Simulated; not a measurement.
# P4W2, r2SCAN: a self-consistent calculation at fixed positions

Program: an electronic-structure code (development build), plane waves with its own PAW datasets. The cell matches entry 1537276 of the Crystallography Open Database, at 0.989 times its volume per atom.

## Input

Lengths are in Å, energies in eV and positions fractional. Keys for the starting density, mixing and convergence are left out.

```yaml
crystal:
  lattice:
    - [0.0, 3.156443, 0.0]
    - [4.234496, -1.578222, 0.0]
    - [-0.586513, 1.578222, -6.482854]
  atoms:
    - { symbol: P, position: [0.138, 0.2519, 0.9759] }
    - { symbol: P, position: [0.862, 0.7481, 0.0241] }
    - { symbol: P, position: [0.5988, 0.8008, 0.6032] }
    - { symbol: P, position: [0.4012, 0.1992, 0.3968] }
    - { symbol: W, position: [0.8418, 0.3901, 0.7065] }
    - { symbol: W, position: [0.1582, 0.6099, 0.2935] }
kpoints:
  mp_grid: { grid: [6, 4, 3], shift: [0.5, 0.0, 0.0] }
magnetization:
  spin_polarized: false
scf:
  occupations: { method: gaussian, width: 0.0464 }
  lower_state_search: "off"
hamiltonian:
  pseudopotentials: { kind: paw }
  xc: r2scan
basis:
  ecutwfc: 500
```

## Result

- Free energy: -23833.5594 eV per cell, -3972.2599 eV per atom (its zero depends on the PAW datasets)
- Energy extrapolated to zero smearing: -23833.5592 eV per cell
- Valence electrons: 48
- k-points at the start of the run: 36
- Spin: not polarised

Electrons near each atom are the smooth valence density's integral over a sphere (radii in Å: P 1.39, W 1.40). The spheres may overlap, only waves up to 11 Å⁻¹ are summed, and the values aren't ionic charges.

| Atom | Electrons |
|---|---|
| P 1 | 5.07 |
| P 2 | 5.07 |
| P 3 | 4.95 |
| P 4 | 4.95 |
| W 5 | 12.85 |
| W 6 | 12.85 |

Long-wave Fourier components of the smooth valence density, as its integral over the cell times exp(-iG·r), in electrons:

| h k l | d, Å | Re | Im |
|---|---|---|---|
| 0 0 1 | 6.483 | -4.96 | 0.00 |
| 0 1 0 | 4.217 | -13.5 | 0.00 |
| 0 1 -1 | 3.690 | -6.48 | 0.00 |
| 0 1 1 | 3.398 | 10.7 | 0.00 |
| 0 0 2 | 3.241 | -8.76 | 0.00 |
| 1 0 0 | 2.902 | 7.25 | 0.00 |
| 1 -1 1 | 2.902 | 7.25 | 0.00 |
| 1 0 1 | 2.863 | -10.0 | 0.00 |
| 1 -1 0 | 2.863 | -10.0 | 0.00 |
| 0 1 -2 | 2.690 | 9.60 | 0.00 |
| 1 0 -1 | 2.477 | 10.8 | 0.00 |
| 1 -1 2 | 2.477 | 10.8 | 0.00 |
| 0 1 2 | 2.465 | 6.41 | 0.00 |
| 1 0 2 | 2.405 | 1.78 | 0.00 |

This state isn't known to be the ground state.
